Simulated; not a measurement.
# KRhRb2F6, a composed functional: a self-consistent calculation at fixed positions

Program: an electronic-structure code (development build), plane waves with its own PAW datasets. The cell is a known structure type with other elements put in, at an estimated volume. It was generated, and needn't be a real material.

## Input

Lengths are in Å, energies in eV and positions fractional. Keys for the starting density, mixing and convergence are left out.

```yaml
crystal:
  lattice:
    - [0.0, 4.357332, 4.357332]
    - [4.357332, 0.0, 4.357332]
    - [4.357332, 4.357332, 0.0]
  atoms:
    - { symbol: K, position: [0.5, 0.5, 0.5] }
    - { symbol: Rh, position: [0.0, 0.0, 0.0] }
    - { symbol: Rb, position: [0.25, 0.25, 0.25] }
    - { symbol: Rb, position: [0.75, 0.75, 0.75] }
    - { symbol: F, position: [0.766, 0.234, 0.234] }
    - { symbol: F, position: [0.234, 0.766, 0.234] }
    - { symbol: F, position: [0.234, 0.766, 0.766] }
    - { symbol: F, position: [0.766, 0.234, 0.766] }
    - { symbol: F, position: [0.234, 0.234, 0.766] }
    - { symbol: F, position: [0.766, 0.766, 0.234] }
kpoints:
  mp_grid: { grid: [4, 4, 4], shift: [0.0, 0.0, 0.0] }
magnetization:
  spin_polarized: false
scf:
  occupations: { method: fermi_dirac }
  lower_state_search: "off"
hamiltonian:
  pseudopotentials: { kind: paw }
  xc: { exchange: { slater: 0.84, rpbe: 0.16 }, correlation: pbe }
basis:
  ecutwfc: 420
```

## Result

- Free energy: -18785.2447 eV per cell, -1878.5245 eV per atom (its zero depends on the PAW datasets)
- Energy extrapolated to zero smearing: -18785.2444 eV per cell
- Valence electrons: 86
- k-points at the start of the run: 8
- Spin: not polarised

Electrons near each atom are the smooth valence density's integral over a sphere (radii in Å: K 1.40, Rh 1.40, Rb 1.40, F 0.96). The spheres may overlap, only waves up to 11 Å⁻¹ are summed, and the values aren't ionic charges.

| Atom | Electrons |
|---|---|
| K 1 | 8.10 |
| Rh 2 | 16.38 |
| Rb 3 | 7.43 |
| Rb 4 | 7.43 |
| F 5 | 6.64 |
| F 6 | 6.64 |
| F 7 | 6.64 |
| F 8 | 6.64 |
| F 9 | 6.64 |
| F 10 | 6.64 |

Long-wave Fourier components of the smooth valence density, as its integral over the cell times exp(-iG·r), in electrons:

| h k l | d, Å | Re | Im |
|---|---|---|---|
| 0 0 1 | 5.031 | 10.8 | 0.00 |
| 0 1 0 | 5.031 | 10.8 | 0.00 |
| 1 0 0 | 5.031 | 10.8 | 0.00 |
| 1 1 1 | 5.031 | 10.8 | 0.00 |
| 0 1 1 | 4.357 | 20.7 | 0.00 |
| 1 0 1 | 4.357 | 20.7 | 0.00 |
| 1 1 0 | 4.357 | 20.7 | 0.00 |
| 0 1 -1 | 3.081 | 13.9 | 0.00 |
| 1 0 -1 | 3.081 | 13.9 | 0.00 |
| 1 1 2 | 3.081 | 13.9 | 0.00 |
| 1 2 1 | 3.081 | 13.9 | 0.00 |
| 1 -1 0 | 3.081 | 13.9 | 0.00 |
| 2 1 1 | 3.081 | 13.9 | 0.00 |
| 0 1 2 | 2.628 | 3.94 | 0.00 |

This state isn't known to be the ground state.
